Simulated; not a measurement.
# K2La2Sb2, HSE06: a self-consistent calculation at fixed positions

Program: an electronic-structure code (development build), plane waves with its own PAW datasets. The cell is a known structure type with other elements put in, at an estimated volume. It was generated, and needn't be a real material.

## Input

Lengths are in Å, energies in eV and positions fractional. Keys for the starting density, mixing and convergence are left out.

```yaml
crystal:
  lattice:
    - [4.935856, 0.0, 0.0]
    - [-2.467928, 4.274582, 0.0]
    - [0.0, 0.0, 11.415526]
  atoms:
    - { symbol: K, position: [0.0, 0.0, 0.0] }
    - { symbol: K, position: [0.0, 0.0, 0.5] }
    - { symbol: La, position: [0.3333, 0.6667, 0.75] }
    - { symbol: La, position: [0.6666, 0.3333, 0.25] }
    - { symbol: Sb, position: [0.3333, 0.6667, 0.25] }
    - { symbol: Sb, position: [0.6666, 0.3333, 0.75] }
kpoints:
  mp_grid: { grid: [3, 3, 1], shift: [0, 0, 0] }
magnetization:
  spin_polarized: false
scf:
  occupations: { method: fermi_dirac, width: 0.0108 }
hamiltonian:
  pseudopotentials: { kind: paw }
  xc: hse06
basis:
  ecutwfc: 420
```

## Result

The hybrid ran on the mesh above. Its free energy and density were then corrected to a 4×4×2 mesh, by adding the change that a PBE run showed between the two meshes.

- Free energy: -28565.0951 eV per cell, -4760.8492 eV per atom (its zero depends on the PAW datasets)
- Valence electrons: 70
- k-points at the start of the run: 4
- Spin: not polarised

Electrons near each atom are the smooth valence density's integral over a sphere (radii in Å: K 1.40, La 1.40, Sb 1.40). The spheres may overlap, only waves up to 11 Å⁻¹ are summed, and the values aren't ionic charges.

| Atom | Electrons |
|---|---|
| K 1 | 7.82 |
| K 2 | 7.82 |
| La 3 | 8.33 |
| La 4 | 8.33 |
| Sb 5 | 13.44 |
| Sb 6 | 13.44 |

Long-wave Fourier components of the smooth valence density, as its integral over the cell times exp(-iG·r), in electrons:

| h k l | d, Å | Re | Im |
|---|---|---|---|
| 0 0 2 | 5.708 | -26.9 | 0.00 |
| 0 1 0 | 4.275 | -4.86 | 0.00 |
| 1 0 0 | 4.275 | -4.87 | -0.01 |
| 1 -1 0 | 4.275 | -4.87 | -0.01 |
| 0 1 1 | 4.003 | 8.98 | 0.00 |
| 0 1 -1 | 4.003 | -8.98 | 0.00 |
| 1 0 1 | 4.003 | -8.98 | 0.00 |
| 1 0 -1 | 4.003 | 8.98 | 0.00 |
| 1 -1 1 | 4.003 | 8.98 | 0.00 |
| 1 -1 -1 | 4.003 | -8.98 | 0.00 |
| 0 1 2 | 3.421 | 25.9 | 0.00 |
| 0 1 -2 | 3.421 | 25.9 | 0.00 |
| 1 0 2 | 3.421 | 25.9 | 0.00 |
| 1 0 -2 | 3.421 | 25.9 | 0.00 |

This state isn't known to be the ground state.
